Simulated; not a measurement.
# Mg4Sb4Eu2, r2SCAN: a self-consistent calculation at fixed positions

Program: an electronic-structure code (development build), plane waves with its own PAW datasets. The cell matches entry 7222675 of the Crystallography Open Database, at 0.961 times its volume per atom.

## Input

Lengths are in Å, energies in eV and positions fractional. Keys for the starting density, mixing and convergence are left out.

```yaml
crystal:
  lattice:
    - [4.63293477, 0.0, 7.62189311]
    - [-2.31646739, 4.01223993, 0.0]
    - [4.63293477, 0.0, -7.62189311]
  atoms:
    - { symbol: Mg, position: [0.48205, 0.6667, 0.85125] }
    - { symbol: Mg, position: [0.98205, 0.6667, 0.35125] }
    - { symbol: Mg, position: [0.01795, 0.3333, 0.64875] }
    - { symbol: Mg, position: [0.51795, 0.3333, 0.14875] }
    - { symbol: Sb, position: [0.2069, 0.3333, 0.4598] }
    - { symbol: Sb, position: [0.7069, 0.3333, 0.9598] }
    - { symbol: Sb, position: [0.2931, 0.6667, 0.0402] }
    - { symbol: Sb, position: [0.7931, 0.6667, 0.5402] }
    - { symbol: Eu, position: [0.0, 0.0, 0.0] }
    - { symbol: Eu, position: [0.5, 0.0, 0.5] }
kpoints:
  mp_grid: { grid: [3, 5, 3], shift: [0.5, 0.0, 0.5] }
magnetization:
  spin_polarized: true
scf:
  occupations: { method: methfessel_paxton, width: 0.1294 }
hamiltonian:
  pseudopotentials: { kind: paw }
  xc: r2scan
basis:
  ecutwfc: 500
```

## Result

- Free energy: -51271.6605 eV per cell, -5127.1661 eV per atom (its zero depends on the PAW datasets)
- Energy extrapolated to zero smearing: -51271.6745 eV per cell
- Valence electrons: 134
- k-points at the start of the run: 23
- Spin: collinear
- Total spin moment of the cell: about 14.0 μB

Electrons near each atom are the smooth valence density's integral over a sphere (radii in Å: Mg 1.40, Sb 1.40, Eu 1.40). The spheres may overlap, only waves up to 11 Å⁻¹ are summed, and the values aren't ionic charges. The spin moments are the program's own, from other spheres that don't overlap.

| Atom | Electrons | Spin moment, μB |
|---|---|---|
| Mg 1 | 8.91 | -0.01 |
| Mg 2 | 8.91 | -0.01 |
| Mg 3 | 8.91 | -0.01 |
| Mg 4 | 8.91 | -0.01 |
| Sb 5 | 13.34 | -0.03 |
| Sb 6 | 13.34 | -0.03 |
| Sb 7 | 13.34 | -0.03 |
| Sb 8 | 13.34 | -0.03 |
| Eu 9 | 14.81 | 6.91 |
| Eu 10 | 14.81 | 6.91 |

Long-wave Fourier components of the smooth valence density, as its integral over the cell times exp(-iG·r), in electrons:

| h k l | d, Å | Re | Im |
|---|---|---|---|
| 1 0 -1 | 7.622 | 4.25 | 0.00 |
| 0 1 0 | 4.012 | -13.9 | 0.00 |
| 1 -1 1 | 4.012 | -13.9 | 0.00 |
| 1 0 1 | 4.012 | -13.9 | 0.00 |
| 2 0 -2 | 3.811 | -21.7 | 0.00 |
| 1 1 -1 | 3.550 | 49.0 | 0.00 |
| 1 -1 -1 | 3.550 | 16.8 | 0.00 |
| 0 1 -2 | 3.550 | 16.8 | 0.00 |
| 2 -1 0 | 3.550 | 49.0 | 0.00 |
| 0 0 2 | 3.550 | 49.0 | 0.00 |
| 2 0 0 | 3.550 | 16.8 | 0.00 |
| 2 1 -2 | 2.763 | 58.1 | 0.00 |
| 2 -1 -2 | 2.763 | 13.2 | 0.00 |
| 3 -1 -1 | 2.763 | 58.2 | 0.00 |

This state isn't known to be the ground state.
